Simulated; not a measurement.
# Ir5Th, r2SCAN +U: a self-consistent calculation at fixed positions

Program: an electronic-structure code (development build), plane waves with its own PAW datasets. The cell is strained, with displaced atoms. It was generated, and needn't be a real material.

## Input

Lengths are in Å, energies in eV and positions fractional. Keys for the starting density, mixing and convergence are left out.

```yaml
crystal:
  lattice:
    - [5.292375, -0.018127, -0.023978]
    - [-2.661886, 4.588827, 0.050324]
    - [-0.019193, 0.035432, 4.245222]
  atoms:
    - { symbol: Ir, position: [0.440937, 0.959821, 0.507191] }
    - { symbol: Ir, position: [0.490686, 0.53406, 0.481704] }
    - { symbol: Ir, position: [0.981431, 0.494975, 0.50732] }
    - { symbol: Ir, position: [0.321056, 0.677294, 0.012319] }
    - { symbol: Ir, position: [0.690252, 0.394257, 0.991174] }
    - { symbol: Th, position: [0.957217, 0.025312, 0.943278] }
kpoints:
  mp_grid: { grid: [4, 4, 4], shift: [0.0, 0.5, 0.5] }
magnetization:
  spin_polarized: false
scf:
  occupations: { method: fermi_dirac, width: 0.018 }
  lower_state_search: "off"
hamiltonian:
  pseudopotentials: { kind: paw }
  xc: r2scan
  hubbard:
    projectors: all-electron-ortho-atomic
    sites: [{ species: Ir, l: d, u_eff: 3.23 }]
basis:
  ecutwfc: 500
```

## Result

- Free energy: -72976.6420 eV per cell, -12162.7737 eV per atom (its zero depends on the PAW datasets)
- Energy extrapolated to zero smearing: -72976.6403 eV per cell
- Valence electrons: 97
- k-points at the start of the run: 32
- Spin: not polarised

Electrons near each atom are the smooth valence density's integral over a sphere (radii in Å: Ir 1.40, Th 1.40). The spheres may overlap, only waves up to 11 Å⁻¹ are summed, and the values aren't ionic charges.

| Atom | Electrons |
|---|---|
| Ir 1 | 16.47 |
| Ir 2 | 16.48 |
| Ir 3 | 16.51 |
| Ir 4 | 16.57 |
| Ir 5 | 16.35 |
| Th 6 | 8.54 |

Eigenvalues of the Hubbard occupation matrices (for one spin):

- Ir 1 5d: 0.72 0.73 0.77 0.87 0.90
- Ir 2 5d: 0.74 0.74 0.77 0.86 0.89
- Ir 3 5d: 0.73 0.74 0.76 0.87 0.90
- Ir 4 5d: 0.70 0.75 0.81 0.87 0.88
- Ir 5 5d: 0.71 0.76 0.83 0.86 0.87

Long-wave Fourier components of the smooth valence density, as its integral over the cell times exp(-iG·r), in electrons:

| h k l | d, Å | Re | Im |
|---|---|---|---|
| 1 -1 0 | 4.596 | -19.5 | 1.53 |
| 0 1 0 | 4.579 | -23.0 | 8.39 |
| 1 0 0 | 4.569 | -16.5 | -1.78 |
| 0 0 1 | 4.245 | -6.59 | 1.74 |
| 1 -1 -1 | 3.143 | 3.84 | -0.46 |
| 0 1 1 | 3.139 | 2.91 | 0.34 |
| 1 0 1 | 3.111 | 3.39 | 7.29 |
| 1 0 -1 | 3.109 | 6.64 | 1.77 |
| 1 -1 1 | 3.093 | 5.70 | -1.35 |
| 0 1 -1 | 3.087 | -0.10 | -4.57 |
| 1 -2 0 | 2.652 | 10.1 | 5.96 |
| 2 -1 0 | 2.646 | 10.0 | 3.88 |
| 1 1 0 | 2.637 | 11.6 | -11.8 |
| 2 -2 0 | 2.298 | 13.6 | 4.96 |

This state isn't known to be the ground state.
